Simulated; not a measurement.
# K4F12Rh2Na2, PBE: a self-consistent calculation at fixed positions

Program: an electronic-structure code (development build), plane waves with its own PAW datasets. The cell is a slab in vacuum. It was generated, and needn't be a real material.

## Input

Lengths are in Å, energies in eV and positions fractional. Keys for the starting density, mixing and convergence are left out.

```yaml
crystal:
  lattice:
    - [5.797852, 0.0, 0.0]
    - [2.820356, -5.020075, 0.0]
    - [0.0, 0.0, 21.39631]
  atoms:
    - { symbol: K, position: [0.428998, 0.476873, 0.142172] }
    - { symbol: K, position: [0.782937, 0.800289, 0.37385] }
    - { symbol: K, position: [0.835147, 0.75486, 0.031873] }
    - { symbol: K, position: [0.168931, 0.120698, 0.25973] }
    - { symbol: F, position: [0.972717, 0.458645, 0.138433] }
    - { symbol: F, position: [0.295698, 0.779882, 0.370708] }
    - { symbol: F, position: [0.292688, 0.269011, 0.030868] }
    - { symbol: F, position: [0.632572, 0.637043, 0.267326] }
    - { symbol: F, position: [0.263435, 0.807001, 0.032726] }
    - { symbol: F, position: [0.609323, 0.123671, 0.262237] }
    - { symbol: F, position: [0.990516, 0.934085, 0.135565] }
    - { symbol: F, position: [0.283994, 0.306956, 0.371103] }
    - { symbol: F, position: [0.417886, 0.985016, 0.140332] }
    - { symbol: F, position: [0.78521, 0.255896, 0.367494] }
    - { symbol: F, position: [0.822806, 0.290124, 0.03333] }
    - { symbol: F, position: [0.166305, 0.599058, 0.255983] }
    - { symbol: Rh, position: [0.092351, 0.115437, 0.078115] }
    - { symbol: Rh, position: [0.476372, 0.472911, 0.320792] }
    - { symbol: Na, position: [0.768287, 0.801834, 0.205964] }
    - { symbol: Na, position: [0.144348, 0.090219, 0.434135] }
kpoints:
  mp_grid: { grid: [4, 4, 1], shift: [0.5, 0.0, 0.0] }
magnetization:
  spin_polarized: false
scf:
  occupations: { method: fermi_dirac }
  lower_state_search: "off"
hamiltonian:
  pseudopotentials: { kind: paw }
  xc: pbe
basis:
  ecutwfc: 420
```

## Result

- Free energy: -31638.6935 eV per cell, -1581.9347 eV per atom (its zero depends on the PAW datasets)
- Energy extrapolated to zero smearing: -31638.5870 eV per cell
- Valence electrons: 172
- k-points at the start of the run: 8
- Spin: not polarised

Electrons near each atom are the smooth valence density's integral over a sphere (radii in Å: K 1.40, F 0.96, Rh 1.40, Na 1.40). The spheres may overlap, only waves up to 11 Å⁻¹ are summed, and the values aren't ionic charges.

| Atom | Electrons |
|---|---|
| K 1 | 7.83 |
| K 2 | 7.82 |
| K 3 | 7.83 |
| K 4 | 7.84 |
| F 5 | 6.68 |
| F 6 | 6.76 |
| F 7 | 6.66 |
| F 8 | 6.73 |
| F 9 | 6.74 |
| F 10 | 6.69 |
| F 11 | 6.75 |
| F 12 | 6.68 |
| F 13 | 6.69 |
| F 14 | 6.75 |
| F 15 | 6.88 |
| F 16 | 6.68 |
| Rh 17 | 17.43 |
| Rh 18 | 16.65 |
| Na 19 | 8.76 |
| Na 20 | 8.38 |

Long-wave Fourier components of the smooth valence density, as its integral over the cell times exp(-iG·r), in electrons:

| h k l | d, Å | Re | Im |
|---|---|---|---|
| 0 0 1 | 21.396 | 27.7 | -115 |
| 0 0 2 | 10.698 | -11.6 | -6.07 |
| 0 0 3 | 7.132 | 33.7 | -34.6 |
| 0 0 4 | 5.349 | -13.3 | -32.5 |
| 1 0 0 | 5.055 | 5.35 | -16.2 |
| 0 1 0 | 5.020 | 5.96 | -7.88 |
| 1 1 0 | 4.987 | 7.65 | -11.6 |
| 1 0 1 | 4.919 | 11.0 | 3.02 |
| 1 0 -1 | 4.919 | 24.3 | -8.50 |
| 0 1 1 | 4.887 | 7.77 | 1.26 |
| 0 1 -1 | 4.887 | 9.99 | -3.43 |
| 1 1 1 | 4.856 | -6.75 | -12.6 |
| 1 1 -1 | 4.856 | -5.29 | -2.42 |
| 1 0 2 | 4.570 | 21.9 | -31.7 |

This state isn't known to be the ground state.
